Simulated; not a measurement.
# Sr6H6Br6, a composed functional: a self-consistent calculation at fixed positions

Program: an electronic-structure code (development build), plane waves with its own PAW datasets. The cell is a slab in vacuum. It was generated, and needn't be a real material.

## Input

Lengths are in Å, energies in eV and positions fractional. Keys for the starting density, mixing and convergence are left out.

```yaml
crystal:
  lattice:
    - [4.340995, 0.0, 0.0]
    - [0.093698, -4.292884, 0.0]
    - [0.0, 0.0, 36.08755738]
  atoms:
    - { symbol: Sr, position: [0.57925, 0.929891, 0.33418039] }
    - { symbol: Sr, position: [0.607777, 0.913584, 0.52696427] }
    - { symbol: Sr, position: [0.715113, 0.87349, 0.73066836] }
    - { symbol: Sr, position: [0.017893, 0.490716, 0.27238621] }
    - { symbol: Sr, position: [0.1145, 0.424212, 0.47217679] }
    - { symbol: Sr, position: [0.155022, 0.372679, 0.6662092] }
    - { symbol: H, position: [0.958546, 0.999113, 0.30211664] }
    - { symbol: H, position: [0.139806, 0.947126, 0.49831864] }
    - { symbol: H, position: [0.159253, 0.872328, 0.70050469] }
    - { symbol: H, position: [0.481737, 0.416694, 0.2952829] }
    - { symbol: H, position: [0.601532, 0.442037, 0.49675693] }
    - { symbol: H, position: [0.639978, 0.371263, 0.70262643] }
    - { symbol: Br, position: [0.498162, 0.99479, 0.23553825] }
    - { symbol: Br, position: [0.605705, 0.879441, 0.43704335] }
    - { symbol: Br, position: [0.615491, 0.868177, 0.63945274] }
    - { symbol: Br, position: [0.050377, 0.442672, 0.36577228] }
    - { symbol: Br, position: [0.131076, 0.32104, 0.56691886] }
    - { symbol: Br, position: [0.201689, 0.366747, 0.76446175] }
kpoints:
  mp_grid: { grid: [4, 4, 1], shift: [0.0, 0.5, 0.0] }
magnetization:
  spin_polarized: false
scf:
  occupations: { method: fermi_dirac }
  lower_state_search: "off"
hamiltonian:
  pseudopotentials: { kind: paw }
  xc:
    exchange: { pbe: { weight: 1.0, kappa: 1.093, mu: 0.1064 } }
    correlation: lda
efield:
  axis: 3
  dipole_correction: true
basis:
  ecutwfc: 420
```

## Result

- Free energy: -37790.8543 eV per cell, -2099.4919 eV per atom (its zero depends on the PAW datasets)
- Energy extrapolated to zero smearing: -37790.8543 eV per cell
- Valence electrons: 108
- k-points at the start of the run: 8
- Spin: not polarised

Electrons near each atom are the smooth valence density's integral over a sphere (radii in Å: Sr 1.40, H 0.66, Br 1.40). The spheres may overlap, only waves up to 11 Å⁻¹ are summed, and the values aren't ionic charges.

| Atom | Electrons |
|---|---|
| Sr 1 | 8.06 |
| Sr 2 | 8.05 |
| Sr 3 | 8.04 |
| Sr 4 | 8.04 |
| Sr 5 | 8.06 |
| Sr 6 | 8.02 |
| H 7 | 0.71 |
| H 8 | 0.71 |
| H 9 | 0.69 |
| H 10 | 0.68 |
| H 11 | 0.70 |
| H 12 | 0.68 |
| Br 13 | 6.10 |
| Br 14 | 6.14 |
| Br 15 | 6.16 |
| Br 16 | 6.14 |
| Br 17 | 6.12 |
| Br 18 | 6.11 |

Long-wave Fourier components of the smooth valence density, as the integral over the cell of the density times exp(-iG·r), in electrons:

| h k l | d, Å | Re | Im |
|---|---|---|---|
| 0 0 1 | 36.088 | -55.9 | 0.27 |
| 0 0 2 | 18.044 | -17.5 | 0.36 |
| 0 0 3 | 12.029 | 13.9 | -0.91 |
| 0 0 4 | 9.022 | 22.3 | 0.62 |
| 0 0 5 | 7.218 | -19.6 | -0.52 |
| 0 0 6 | 6.015 | 2.18 | 0.99 |
| 0 0 7 | 5.155 | -6.06 | -0.76 |
| 0 0 8 | 4.511 | 7.40 | -0.18 |
| 1 0 0 | 4.340 | -0.38 | -0.46 |
| 1 0 1 | 4.309 | 2.70 | 1.23 |
| 1 0 -1 | 4.309 | -2.44 | -1.54 |
| 0 1 0 | 4.293 | 1.10 | -0.34 |
| 0 1 1 | 4.263 | 2.11 | -0.83 |
| 0 1 -1 | 4.263 | -3.13 | 0.19 |

This state isn't known to be the ground state.
